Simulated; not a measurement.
# TlSe, PBE: a self-consistent calculation at fixed positions

Program: an electronic-structure code (development build), plane waves with its own PAW datasets. The cell is a known structure type with other elements put in, at an estimated volume. It was generated, and needn't be a real material.

## Input

Lengths are in Å, energies in eV and positions fractional. Keys for the starting density, mixing and convergence are left out.

```yaml
crystal:
  lattice:
    - [0.0, 4.267034, 0.0]
    - [4.267034, 0.0, 0.0]
    - [2.133517, 2.133517, -3.459681]
  atoms:
    - { symbol: Tl, position: [0.0, 0.0, 0.0] }
    - { symbol: Se, position: [0.5, 0.5, 0.0] }
kpoints:
  mp_grid: { grid: [5, 5, 5], shift: [0.0, 0.0, 0.5] }
magnetization:
  spin_polarized: false
scf:
  occupations: { method: fermi_dirac }
  lower_state_search: "off"
hamiltonian:
  pseudopotentials: { kind: paw }
  xc: pbe
basis:
  ecutwfc: 420
```

## Result

- Free energy: -16913.6557 eV per cell, -8456.8279 eV per atom (its zero depends on the PAW datasets)
- Energy extrapolated to zero smearing: -16913.6344 eV per cell
- Valence electrons: 29
- k-points at the start of the run: 18
- Spin: not polarised

Electrons near each atom are the smooth valence density's integral over a sphere (radii in Å: Tl 1.40, Se 1.40). The spheres may overlap, only waves up to 11 Å⁻¹ are summed, and the values aren't ionic charges.

| Atom | Electrons |
|---|---|
| Tl 1 | 11.10 |
| Se 2 | 14.82 |

Long-wave Fourier components of the smooth valence density, as the integral over the cell of the density times exp(-iG·r), in electrons:

| h k l | d, Å | Re | Im |
|---|---|---|---|
| 0 1 0 | 3.632 | -3.93 | 0.00 |
| 0 1 1 | 3.632 | -3.93 | 0.00 |
| 1 0 0 | 3.632 | -3.93 | 0.00 |
| 1 0 1 | 3.632 | -3.93 | 0.00 |
| 0 0 1 | 3.460 | 19.7 | 0.00 |
| 1 1 1 | 3.017 | 17.9 | 0.00 |
| 1 -1 0 | 3.017 | 17.9 | 0.00 |
| 1 1 0 | 2.274 | 13.6 | 0.00 |
| 1 1 2 | 2.274 | 13.6 | 0.00 |
| 1 -1 1 | 2.274 | 13.6 | 0.00 |
| 1 -1 -1 | 2.274 | 13.6 | 0.00 |
| 0 2 1 | 2.134 | 12.6 | 0.00 |
| 2 0 1 | 2.134 | 12.6 | 0.00 |
| 0 1 2 | 2.029 | -3.83 | 0.00 |

This state isn't known to be the ground state.
